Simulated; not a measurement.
# Rh3LuBSi4Be4, PBE: a self-consistent calculation at fixed positions

Program: an electronic-structure code (development build), plane waves with its own PAW datasets. The cell is a stack of two films. It was generated, and needn't be a real material.

## Input

Lengths are in Å, energies in eV and positions fractional. Keys for the starting density, mixing and convergence are left out.

```yaml
crystal:
  lattice:
    - [4.307441, 0.035497, -0.032076]
    - [0.035497, 4.328127, 0.033524]
    - [-0.071433, 0.074658, 9.346922]
  atoms:
    - { symbol: Rh, position: [0.128719, 0.045137, 0.293683] }
    - { symbol: Rh, position: [0.675404, 0.046394, 0.081273] }
    - { symbol: Rh, position: [0.160549, 0.522338, 0.118807] }
    - { symbol: Lu, position: [0.676892, 0.572065, 0.300618] }
    - { symbol: B, position: [0.139719, 0.044286, 0.101771] }
    - { symbol: Si, position: [0.866522, 0.698853, 0.895696] }
    - { symbol: Si, position: [0.396792, 0.54547, 0.552737] }
    - { symbol: Si, position: [0.257201, 0.278376, 0.801174] }
    - { symbol: Si, position: [0.723846, 0.108152, 0.641936] }
    - { symbol: Be, position: [0.206196, 0.037231, 0.551734] }
    - { symbol: Be, position: [0.682115, 0.285648, 0.870967] }
    - { symbol: Be, position: [0.955709, 0.519828, 0.680558] }
    - { symbol: Be, position: [0.430351, 0.741321, 0.787832] }
kpoints:
  mp_grid: { grid: [4, 4, 2], shift: [0.0, 0.5, 0.0] }
magnetization:
  spin_polarized: false
scf:
  occupations: { method: fermi_dirac, width: 0.0143 }
  lower_state_search: "off"
hamiltonian:
  pseudopotentials: { kind: paw }
  xc: pbe
basis:
  ecutwfc: 420
```

## Result

- Free energy: -37007.4735 eV per cell, -2846.7287 eV per atom (its zero depends on the PAW datasets)
- Energy extrapolated to zero smearing: -37007.4710 eV per cell
- Valence electrons: 103
- k-points at the start of the run: 16
- Spin: not polarised

Electrons near each atom are the smooth valence density's integral over a sphere (radii in Å: Rh 1.40, Lu 1.40, B 1.15, Si 1.40, Be 1.31). The spheres may overlap, only waves up to 11 Å⁻¹ are summed, and the values aren't ionic charges.

| Atom | Electrons |
|---|---|
| Rh 1 | 16.63 |
| Rh 2 | 16.52 |
| Rh 3 | 16.50 |
| Lu 4 | 22.98 |
| B 5 | 3.55 |
| Si 6 | 3.76 |
| Si 7 | 3.57 |
| Si 8 | 3.84 |
| Si 9 | 3.61 |
| Be 10 | 2.12 |
| Be 11 | 2.84 |
| Be 12 | 2.59 |
| Be 13 | 2.28 |

Long-wave Fourier components of the smooth valence density, as its integral over the cell times exp(-iG·r), in electrons:

| h k l | d, Å | Re | Im |
|---|---|---|---|
| 0 0 1 | 9.345 | 13.9 | -44.1 |
| 0 0 2 | 4.673 | -20.7 | -8.06 |
| 0 1 0 | 4.327 | -5.75 | 1.57 |
| 1 0 0 | 4.307 | 1.82 | 7.66 |
| 0 1 1 | 3.951 | 9.54 | 2.15 |
| 1 0 -1 | 3.934 | -2.06 | 2.87 |
| 0 1 -1 | 3.903 | -0.49 | -8.60 |
| 1 0 1 | 3.889 | 7.31 | -3.37 |
| 0 1 2 | 3.200 | 3.59 | -8.34 |
| 1 0 -2 | 3.191 | 4.93 | 1.25 |
| 0 1 -2 | 3.150 | 13.9 | -0.13 |
| 1 0 2 | 3.143 | -9.90 | -4.64 |
| 0 0 3 | 3.115 | 13.7 | -1.10 |
| 1 1 0 | 3.078 | -0.80 | -6.66 |

This state isn't known to be the ground state.
